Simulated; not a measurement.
# TeO2K2, BLYP: a self-consistent calculation at fixed positions

Program: an electronic-structure code (development build), plane waves with its own PAW datasets. The cell is a known structure type with other elements put in, at an estimated volume, with no exact symmetry. It was generated, and needn't be a real material.

## Input

Lengths are in Å, energies in eV and positions fractional. Keys for the starting density, mixing and convergence are left out.

```yaml
crystal:
  lattice:
    - [-0.15964228, 4.10527483, 0.0071422]
    - [4.11678878, -0.15964228, -0.00147797]
    - [1.98091057, 1.96151742, -6.45813812]
  atoms:
    - { symbol: Te, position: [0.972008, 0.095122, 0.979228] }
    - { symbol: O, position: [0.230591, 0.722085, 0.466397] }
    - { symbol: O, position: [0.739143, 0.253885, 0.481383] }
    - { symbol: K, position: [0.380672, 0.316631, 0.282839] }
    - { symbol: K, position: [0.709604, 0.669909, 0.680903] }
kpoints:
  mp_grid: { grid: [5, 5, 3], shift: [0.0, 0.0, 0.0] }
magnetization:
  spin_polarized: false
scf:
  occupations: { method: fermi_dirac, width: 0.0126 }
  lower_state_search: "off"
hamiltonian:
  pseudopotentials: { kind: paw }
  xc: blyp
basis:
  ecutwfc: 420
```

## Result

- Free energy: -11217.1280 eV per cell, -2243.4256 eV per atom (its zero depends on the PAW datasets)
- Energy extrapolated to zero smearing: -11217.1248 eV per cell
- Valence electrons: 46
- k-points at the start of the run: 38
- Spin: not polarised

Electrons near each atom are the smooth valence density's integral over a sphere (radii in Å: Te 1.40, O 0.95, K 1.40). The spheres may overlap, only waves up to 11 Å⁻¹ are summed, and the values aren't ionic charges.

| Atom | Electrons |
|---|---|
| Te 1 | 13.92 |
| O 2 | 5.36 |
| O 3 | 5.35 |
| K 4 | 8.08 |
| K 5 | 8.06 |

Long-wave Fourier components of the smooth valence density, as its integral over the cell times exp(-iG·r), in electrons:

| h k l | d, Å | Re | Im |
|---|---|---|---|
| 0 0 1 | 6.461 | -2.32 | -0.62 |
| 0 1 1 | 3.915 | 2.84 | -6.12 |
| 0 1 0 | 3.914 | 2.80 | -6.70 |
| 1 0 0 | 3.908 | 5.29 | 3.78 |
| 1 0 1 | 3.901 | 2.04 | 4.57 |
| 0 0 2 | 3.231 | 9.89 | 3.59 |
| 1 -1 0 | 3.020 | 7.47 | 3.11 |
| 0 1 2 | 2.973 | 15.9 | -1.35 |
| 1 0 -1 | 2.973 | 18.6 | -3.37 |
| 0 1 -1 | 2.972 | 17.4 | -6.97 |
| 1 0 2 | 2.963 | 18.6 | 3.87 |
| 1 1 1 | 2.794 | 9.50 | -6.40 |
| 1 -1 -1 | 2.739 | 12.9 | 4.89 |
| 1 -1 1 | 2.733 | 9.88 | 8.95 |

This state isn't known to be the ground state.
